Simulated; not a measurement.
# Be2P2, PBE: a self-consistent calculation at fixed positions

Program: an electronic-structure code (development build), plane waves with its own PAW datasets. The cell is a known structure type with other elements put in, then strained and with its atoms displaced. It was generated, and needn't be a real material.

## Input

Lengths are in Å, energies in eV and positions fractional. Keys for the starting density, mixing and convergence are left out.

```yaml
crystal:
  lattice:
    - [3.268072, -0.003789, 0.016174]
    - [-1.637317, 2.89696, -0.02673]
    - [0.02624, -0.034925, 5.365324]
  atoms:
    - { symbol: Be, position: [0.343991, 0.689974, 0.006101] }
    - { symbol: Be, position: [0.647432, 0.295191, 0.518962] }
    - { symbol: P, position: [0.321765, 0.645165, 0.361076] }
    - { symbol: P, position: [0.672431, 0.316788, 0.870514] }
kpoints:
  mp_grid: { grid: [6, 6, 4], shift: [0.5, 0.5, 0.0] }
magnetization:
  spin_polarized: false
scf:
  occupations: { method: fermi_dirac, width: 0.0133 }
  lower_state_search: "off"
hamiltonian:
  pseudopotentials: { kind: paw }
  xc: pbe
basis:
  ecutwfc: 420
```

## Result

- Free energy: -1695.6602 eV per cell, -423.9150 eV per atom (its zero depends on the PAW datasets)
- Energy extrapolated to zero smearing: -1695.6596 eV per cell
- Valence electrons: 14
- k-points at the start of the run: 72
- Spin: not polarised

Electrons near each atom are the smooth valence density's integral over a sphere (radii in Å: Be 1.31, P 1.39). The spheres may overlap, only waves up to 11 Å⁻¹ are summed, and the values aren't ionic charges.

| Atom | Electrons |
|---|---|
| Be 1 | 2.97 |
| Be 2 | 2.84 |
| P 3 | 4.77 |
| P 4 | 4.87 |

Long-wave Fourier components of the smooth valence density, as its integral over the cell times exp(-iG·r), in electrons:

| h k l | d, Å | Re | Im |
|---|---|---|---|
| 0 0 1 | 5.365 | 0.19 | -0.02 |
| 0 1 0 | 2.895 | -2.05 | -0.22 |
| 1 -1 0 | 2.849 | -2.43 | 0.19 |
| 1 0 0 | 2.843 | -2.13 | -0.04 |
| 0 0 2 | 2.682 | 0.59 | 2.43 |
| 0 1 -1 | 2.562 | -1.47 | -0.75 |
| 0 1 1 | 2.534 | 1.62 | -0.35 |
| 1 -1 1 | 2.532 | 1.35 | -0.77 |
| 1 0 1 | 2.514 | -1.60 | 0.64 |
| 1 0 -1 | 2.510 | 1.51 | 0.70 |
| 1 -1 -1 | 2.501 | -1.63 | -0.45 |
| 0 1 -2 | 1.980 | 0.02 | 0.22 |
| 1 -1 2 | 1.968 | -0.06 | -0.28 |
| 0 1 2 | 1.955 | 0.07 | -0.20 |

This state isn't known to be the ground state.
